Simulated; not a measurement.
# Pt2Co2F12, a composed functional +U: a self-consistent calculation at fixed positions

Program: an electronic-structure code (development build), plane waves with its own PAW datasets. The cell is a slab in vacuum. It was generated, and needn't be a real material.

## Input

Lengths are in Å, energies in eV and positions fractional. Keys for the starting density, mixing and convergence are left out.

```yaml
crystal:
  lattice:
    - [5.291186, 0.0, 0.0]
    - [-2.299702, -4.328095, 0.0]
    - [0.0, 0.0, 15.312825]
  atoms:
    - { symbol: Pt, position: [0.879268, 0.273912, 0.14776], spin: 0.0 }
    - { symbol: Pt, position: [0.584197, 0.598136, 0.434409], spin: 0.0 }
    - { symbol: Co, position: [0.514948, 0.566676, 0.027389], spin: 3.0 }
    - { symbol: Co, position: [0.239307, 0.936688, 0.264813], spin: -3.0 }
    - { symbol: F, position: [0.528552, 0.923357, 0.220483], spin: 0.0 }
    - { symbol: F, position: [0.259364, 0.272877, 0.46677], spin: 0.0 }
    - { symbol: F, position: [0.641984, 0.385376, 0.134945], spin: 0.0 }
    - { symbol: F, position: [0.360112, 0.75833, 0.386402], spin: 0.0 }
    - { symbol: F, position: [0.708803, 0.922729, 0.046747], spin: 0.0 }
    - { symbol: F, position: [0.386531, 0.265292, 0.306937], spin: 0.0 }
    - { symbol: F, position: [0.176422, 0.516009, 0.090623], spin: 0.0 }
    - { symbol: F, position: [0.880216, 0.850026, 0.358632], spin: 0.0 }
    - { symbol: F, position: [0.064005, 0.00983, 0.173155], spin: 0.0 }
    - { symbol: F, position: [0.801917, 0.411171, 0.453002], spin: 0.0 }
    - { symbol: F, position: [0.012117, 0.436159, 0.261618], spin: 0.0 }
    - { symbol: F, position: [0.748538, 0.803039, 0.51744], spin: 0.0 }
kpoints:
  mp_grid: { grid: [4, 4, 1], shift: [0.5, 0.5, 0.0] }
magnetization:
  spin_polarized: true
scf:
  occupations: { method: methfessel_paxton, width: 0.2322 }
hamiltonian:
  pseudopotentials: { kind: paw }
  xc: { exchange: b88, correlation: lda }
  hubbard:
    projectors: all-electron-ortho-atomic
    sites: [{ species: Co, l: d, u_eff: 6.02 }]
basis:
  ecutwfc: 420
```

## Result

- Free energy: -45437.5274 eV per cell, -2839.8455 eV per atom (its zero depends on the PAW datasets)
- Energy extrapolated to zero smearing: -45437.5313 eV per cell
- Valence electrons: 154
- k-points at the start of the run: 8
- Spin: collinear
- Total spin moment of the cell: about 0.1 μB

Electrons near each atom are the smooth valence density's integral over a sphere (radii in Å: Pt 1.40, Co 1.39, F 0.96). The spheres may overlap, only waves up to 11 Å⁻¹ are summed, and the values aren't ionic charges. The spin moments are the program's own, from other spheres that don't overlap.

| Atom | Electrons | Spin moment, μB |
|---|---|---|
| Pt 1 | 18.86 | -0.01 |
| Pt 2 | 19.06 | 0.25 |
| Co 3 | 17.54 | 1.50 |
| Co 4 | 18.60 | -2.11 |
| F 5 | 6.83 | -0.03 |
| F 6 | 6.77 | 0.11 |
| F 7 | 7.13 | 0.00 |
| F 8 | 6.79 | 0.04 |
| F 9 | 6.92 | 0.03 |
| F 10 | 6.95 | -0.03 |
| F 11 | 6.97 | 0.00 |
| F 12 | 6.76 | 0.08 |
| F 13 | 6.83 | -0.03 |
| F 14 | 6.79 | 0.04 |
| F 15 | 6.73 | -0.01 |
| F 16 | 7.02 | 0.11 |

Long-wave Fourier components of the smooth valence density, as the integral over the cell of the density times exp(-iG·r), in electrons:

| h k l | d, Å | Re | Im |
|---|---|---|---|
| 0 0 1 | 15.313 | -2.10 | -90.6 |
| 0 0 2 | 7.656 | 9.41 | -6.99 |
| 0 0 3 | 5.104 | -12.2 | -26.3 |
| 1 0 0 | 4.673 | -14.9 | 8.47 |
| 1 0 1 | 4.469 | -4.80 | 0.05 |
| 1 0 -1 | 4.469 | 8.75 | 4.19 |
| 1 -1 0 | 4.353 | 17.8 | 7.37 |
| 0 1 0 | 4.328 | -13.0 | 6.72 |
| 1 -1 1 | 4.187 | -17.2 | 23.0 |
| 1 -1 -1 | 4.187 | -8.14 | 8.83 |
| 0 1 1 | 4.165 | -5.98 | -16.0 |
| 0 1 -1 | 4.165 | 1.03 | -5.25 |
| 1 0 2 | 3.989 | -12.2 | 13.0 |
| 1 0 -2 | 3.989 | -36.2 | 39.5 |

This state isn't known to be the ground state.
